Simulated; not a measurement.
# Ba2F6Ta2, a composed functional: a self-consistent calculation at fixed positions

Program: an electronic-structure code (development build), plane waves with its own PAW datasets. The cell is a known structure type with other elements put in, at an estimated volume. It was generated, and needn't be a real material.

## Input

Lengths are in Å, energies in eV and positions fractional. Keys for the starting density, mixing and convergence are left out.

```yaml
crystal:
  lattice:
    - [6.246292, 0.0, 0.0]
    - [-3.123146, 5.409447, 0.0]
    - [0.0, 0.0, 5.240827]
  atoms:
    - { symbol: Ba, position: [0.3333, 0.6667, 0.75] }
    - { symbol: Ba, position: [0.6666, 0.3333, 0.25] }
    - { symbol: F, position: [0.1686, 0.3372, 0.25] }
    - { symbol: F, position: [0.8314, 0.1686, 0.75] }
    - { symbol: F, position: [0.6628, 0.8314, 0.25] }
    - { symbol: F, position: [0.8314, 0.6628, 0.75] }
    - { symbol: F, position: [0.1686, 0.8314, 0.25] }
    - { symbol: F, position: [0.3372, 0.1686, 0.75] }
    - { symbol: Ta, position: [0.0, 0.0, 0.0] }
    - { symbol: Ta, position: [0.0, 0.0, 0.5] }
kpoints:
  mp_grid: { grid: [4, 4, 4], shift: [0.0, 0.0, 0.5] }
magnetization:
  spin_polarized: false
scf:
  occupations: { method: fermi_dirac, width: 0.0728 }
  lower_state_search: "off"
hamiltonian:
  pseudopotentials: { kind: paw }
  xc: { exchange: r2scan, correlation: pbesol }
basis:
  ecutwfc: 500
```

## Result

- Free energy: -36733.9159 eV per cell, -3673.3916 eV per atom (its zero depends on the PAW datasets)
- Energy extrapolated to zero smearing: -36733.8466 eV per cell
- Valence electrons: 88
- k-points at the start of the run: 14
- Spin: not polarised

Electrons near each atom are the smooth valence density's integral over a sphere (radii in Å: Ba 1.40, F 0.96, Ta 1.40). The spheres may overlap, only waves up to 11 Å⁻¹ are summed, and the values aren't ionic charges.

| Atom | Electrons |
|---|---|
| Ba 1 | 7.32 |
| Ba 2 | 7.32 |
| F 3 | 6.75 |
| F 4 | 6.75 |
| F 5 | 6.75 |
| F 6 | 6.75 |
| F 7 | 6.75 |
| F 8 | 6.75 |
| Ta 9 | 11.45 |
| Ta 10 | 11.45 |

Long-wave Fourier components of the smooth valence density, as its integral over the cell times exp(-iG·r), in electrons:

| h k l | d, Å | Re | Im |
|---|---|---|---|
| 1 0 0 | 5.409 | 19.9 | 0.00 |
| 1 -1 0 | 5.409 | 19.9 | 0.00 |
| 0 1 0 | 5.409 | 19.9 | 0.00 |
| 1 0 1 | 3.764 | -2.49 | 0.00 |
| 1 0 -1 | 3.764 | 2.49 | 0.00 |
| 1 -1 1 | 3.764 | 2.49 | 0.00 |
| 1 -1 -1 | 3.764 | -2.49 | 0.00 |
| 0 1 1 | 3.764 | 2.48 | 0.00 |
| 0 1 -1 | 3.764 | -2.48 | 0.00 |
| 2 -1 0 | 3.123 | 10.1 | 0.00 |
| 1 1 0 | 3.123 | 10.1 | 0.00 |
| 1 -2 0 | 3.123 | 10.1 | 0.00 |
| 2 0 0 | 2.705 | -6.44 | 0.00 |
| 2 -2 0 | 2.705 | -6.44 | 0.00 |

This state isn't known to be the ground state.
